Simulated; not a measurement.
# BiCl6Ba2Sr, r2SCAN: a self-consistent calculation at fixed positions

Program: an electronic-structure code (development build), plane waves with its own PAW datasets. The cell is a known structure type with other elements put in, at an estimated volume. It was generated, and needn't be a real material.

## Input

Lengths are in Å, energies in eV and positions fractional. Keys for the starting density, mixing and convergence are left out.

```yaml
crystal:
  lattice:
    - [7.200532, 0.0, 0.0]
    - [3.547896, 6.26579, 0.0]
    - [3.547896, 2.068244, 5.914595]
  atoms:
    - { symbol: Bi, position: [0.5, 0.5, 0.5] }
    - { symbol: Cl, position: [0.7222, 0.7222, 0.2747] }
    - { symbol: Cl, position: [0.2747, 0.7222, 0.7222] }
    - { symbol: Cl, position: [0.7222, 0.2747, 0.7222] }
    - { symbol: Cl, position: [0.2778, 0.2778, 0.7253] }
    - { symbol: Cl, position: [0.2778, 0.7253, 0.2778] }
    - { symbol: Cl, position: [0.7253, 0.2778, 0.2778] }
    - { symbol: Ba, position: [0.2505, 0.2505, 0.2505] }
    - { symbol: Ba, position: [0.7495, 0.7495, 0.7495] }
    - { symbol: Sr, position: [0.0, 0.0, 0.0] }
kpoints:
  mp_grid: { grid: [3, 3, 3], shift: [0.0, 0.0, 0.0] }
magnetization:
  spin_polarized: false
scf:
  occupations: { method: fermi_dirac, width: 0.1491 }
  lower_state_search: "off"
hamiltonian:
  pseudopotentials: { kind: paw }
  xc: r2scan
basis:
  ecutwfc: 500
```

## Result

- Free energy: -34402.8760 eV per cell, -3440.2876 eV per atom (its zero depends on the PAW datasets)
- Energy extrapolated to zero smearing: -34402.5577 eV per cell
- Valence electrons: 87
- k-points at the start of the run: 6
- Spin: not polarised

Electrons near each atom are the smooth valence density's integral over a sphere (radii in Å: Bi 1.40, Cl 1.28, Ba 1.40, Sr 1.40). The spheres may overlap, only waves up to 11 Å⁻¹ are summed, and the values aren't ionic charges.

| Atom | Electrons |
|---|---|
| Bi 1 | 13.74 |
| Cl 2 | 6.46 |
| Cl 3 | 6.46 |
| Cl 4 | 6.46 |
| Cl 5 | 6.46 |
| Cl 6 | 6.46 |
| Cl 7 | 6.46 |
| Ba 8 | 7.37 |
| Ba 9 | 7.37 |
| Sr 10 | 8.16 |

Long-wave Fourier components of the smooth valence density, as its integral over the cell times exp(-iG·r), in electrons:

| h k l | d, Å | Re | Im |
|---|---|---|---|
| 0 0 1 | 5.915 | -10.4 | 0.00 |
| 0 1 0 | 5.915 | -10.4 | 0.00 |
| 1 0 0 | 5.915 | -10.4 | 0.00 |
| 1 1 1 | 5.858 | -11.1 | 0.00 |
| 0 1 1 | 5.110 | 17.5 | 0.00 |
| 1 0 1 | 5.110 | 17.5 | 0.00 |
| 1 1 0 | 5.110 | 17.5 | 0.00 |
| 0 1 -1 | 3.626 | 16.3 | 0.00 |
| 1 -1 0 | 3.626 | 16.3 | 0.00 |
| 1 0 -1 | 3.626 | 16.3 | 0.00 |
| 1 1 2 | 3.600 | 16.3 | 0.00 |
| 1 2 1 | 3.600 | 16.3 | 0.00 |
| 2 1 1 | 3.600 | 16.3 | 0.00 |
| 1 1 -1 | 3.091 | -2.03 | 0.00 |

This state isn't known to be the ground state.
